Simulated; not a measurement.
# Pt4Mo2Ge4C2, r2SCAN: a self-consistent calculation at fixed positions

Program: an electronic-structure code (development build), plane waves with its own PAW datasets. The cell is a known structure type with other elements put in, then strained and with its atoms displaced. It was generated, and needn't be a real material.

## Input

Lengths are in Å, energies in eV and positions fractional. Keys for the starting density, mixing and convergence are left out.

```yaml
crystal:
  lattice:
    - [6.469559, 0.079725, 0.121739]
    - [0.079725, 6.390025, 0.048988]
    - [0.073476, 0.029567, 3.929966]
  atoms:
    - { symbol: Pt, position: [0.170467, 0.668702, 0.524633] }
    - { symbol: Pt, position: [0.319833, 0.183469, 0.525618] }
    - { symbol: Pt, position: [0.809357, 0.315289, 0.517157] }
    - { symbol: Pt, position: [0.680453, 0.825511, 0.508052] }
    - { symbol: Mo, position: [0.00481, 0.995292, 0.019884] }
    - { symbol: Mo, position: [0.508622, 0.501163, 0.992533] }
    - { symbol: Ge, position: [0.633882, 0.126375, 0.030424] }
    - { symbol: Ge, position: [0.878314, 0.623125, 0.007824] }
    - { symbol: Ge, position: [0.375837, 0.888822, 0.013727] }
    - { symbol: Ge, position: [0.130557, 0.370776, 0.990702] }
    - { symbol: C, position: [0.005706, 0.994316, 0.507626] }
    - { symbol: C, position: [0.495776, 0.490749, 0.482668] }
kpoints:
  mp_grid: { grid: [3, 3, 5], shift: [0.0, 0.0, 0.5] }
magnetization:
  spin_polarized: false
scf:
  occupations: { method: gaussian, width: 0.0224 }
  lower_state_search: "off"
hamiltonian:
  pseudopotentials: { kind: paw }
  xc: r2scan
basis:
  ecutwfc: 500
```

## Result

- Free energy: -77789.6318 eV per cell, -6482.4693 eV per atom (its zero depends on the PAW datasets)
- Energy extrapolated to zero smearing: -77789.6307 eV per cell
- Valence electrons: 164
- k-points at the start of the run: 23
- Spin: not polarised

Electrons near each atom are the smooth valence density's integral over a sphere (radii in Å: Pt 1.40, Mo 1.40, Ge 1.40, C 1.06). The spheres may overlap, only waves up to 11 Å⁻¹ are summed, and the values aren't ionic charges.

| Atom | Electrons |
|---|---|
| Pt 1 | 17.08 |
| Pt 2 | 17.14 |
| Pt 3 | 17.10 |
| Pt 4 | 17.05 |
| Mo 5 | 13.38 |
| Mo 6 | 13.35 |
| Ge 7 | 13.47 |
| Ge 8 | 13.41 |
| Ge 9 | 13.35 |
| Ge 10 | 13.43 |
| C 11 | 3.95 |
| C 12 | 3.95 |

Long-wave Fourier components of the smooth valence density, as its integral over the cell times exp(-iG·r), in electrons:

| h k l | d, Å | Re | Im |
|---|---|---|---|
| 1 0 0 | 6.465 | 0.27 | 0.99 |
| 0 1 0 | 6.388 | 0.41 | -1.95 |
| 1 1 0 | 4.600 | -6.96 | 2.68 |
| 1 -1 0 | 4.489 | -5.92 | -1.74 |
| 0 0 1 | 3.928 | 4.80 | 2.42 |
| 1 0 1 | 3.413 | 3.64 | 0.61 |
| 0 1 1 | 3.368 | 1.48 | -3.31 |
| 0 1 -1 | 3.324 | -0.05 | 3.74 |
| 1 0 -1 | 3.303 | -2.73 | -1.70 |
| 2 0 0 | 3.232 | -9.39 | -3.29 |
| 0 2 0 | 3.194 | -5.62 | 0.08 |
| 1 1 1 | 3.043 | -0.01 | -4.27 |
| 1 -1 1 | 2.979 | -0.28 | -0.58 |
| 1 1 -1 | 2.934 | -1.05 | -1.25 |

This state isn't known to be the ground state.
